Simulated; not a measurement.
# LiIrF6, PBE: a self-consistent calculation at fixed positions

Program: an electronic-structure code (development build), plane waves with its own PAW datasets. The cell is strained, with displaced atoms. It was generated, and needn't be a real material.

## Input

Lengths are in Å, energies in eV and positions fractional. Keys for the starting density, mixing and convergence are left out.

```yaml
crystal:
  lattice:
    - [2.525841, 4.39085, -0.008606]
    - [-2.536149, 4.396801, -0.004788]
    - [-2.536139, 1.460642, 4.537005]
  atoms:
    - { symbol: Li, position: [0.50325, 0.989787, 0.49615] }
    - { symbol: Ir, position: [0.985751, 0.01792, 0.986063] }
    - { symbol: F, position: [0.238488, 0.126117, 0.76034] }
    - { symbol: F, position: [0.646712, 0.485165, 0.760558] }
    - { symbol: F, position: [0.869625, 0.877585, 0.759025] }
    - { symbol: F, position: [0.76618, 0.878973, 0.240066] }
    - { symbol: F, position: [0.333594, 0.554695, 0.23124] }
    - { symbol: F, position: [0.100403, 0.13059, 0.237213] }
kpoints:
  mp_grid: { grid: [4, 5, 4], shift: [0.5, 0.5, 0.0] }
magnetization:
  spin_polarized: false
scf:
  occupations: { method: fermi_dirac }
  lower_state_search: "off"
hamiltonian:
  pseudopotentials: { kind: paw }
  xc: pbe
basis:
  ecutwfc: 420
```

## Result

- Free energy: -16988.3100 eV per cell, -2123.5387 eV per atom (its zero depends on the PAW datasets)
- Energy extrapolated to zero smearing: -16988.1461 eV per cell
- Valence electrons: 62
- k-points at the start of the run: 40
- Spin: not polarised

Electrons near each atom are the smooth valence density's integral over a sphere (radii in Å: Li 1.40, Ir 1.40, F 0.96). The spheres may overlap, only waves up to 11 Å⁻¹ are summed, and the values aren't ionic charges.

| Atom | Electrons |
|---|---|
| Li 1 | 3.29 |
| Ir 2 | 17.26 |
| F 3 | 6.73 |
| F 4 | 6.78 |
| F 5 | 6.72 |
| F 6 | 6.74 |
| F 7 | 6.76 |
| F 8 | 6.72 |

Long-wave Fourier components of the smooth valence density, as the integral over the cell of the density times exp(-iG·r), in electrons:

| h k l | d, Å | Re | Im |
|---|---|---|---|
| 0 0 1 | 4.537 | 13.3 | 1.09 |
| 1 1 0 | 4.185 | 11.7 | -0.65 |
| 0 1 1 | 4.178 | 12.6 | -0.69 |
| 1 0 0 | 4.168 | 13.5 | 1.56 |
| 0 1 0 | 3.690 | 18.5 | -0.03 |
| 1 0 -1 | 3.689 | 19.2 | 1.12 |
| 1 1 1 | 3.686 | 19.1 | -0.71 |
| 1 1 -1 | 2.694 | 5.90 | 0.45 |
| 0 1 2 | 2.689 | 6.09 | 0.13 |
| 1 0 1 | 2.684 | 5.27 | -0.08 |
| 1 2 1 | 2.538 | -3.22 | 0.34 |
| 2 1 0 | 2.533 | -2.61 | -0.05 |
| 1 -1 -1 | 2.531 | -4.81 | -0.70 |
| 1 0 -2 | 2.315 | 4.07 | -0.85 |

This state isn't known to be the ground state.
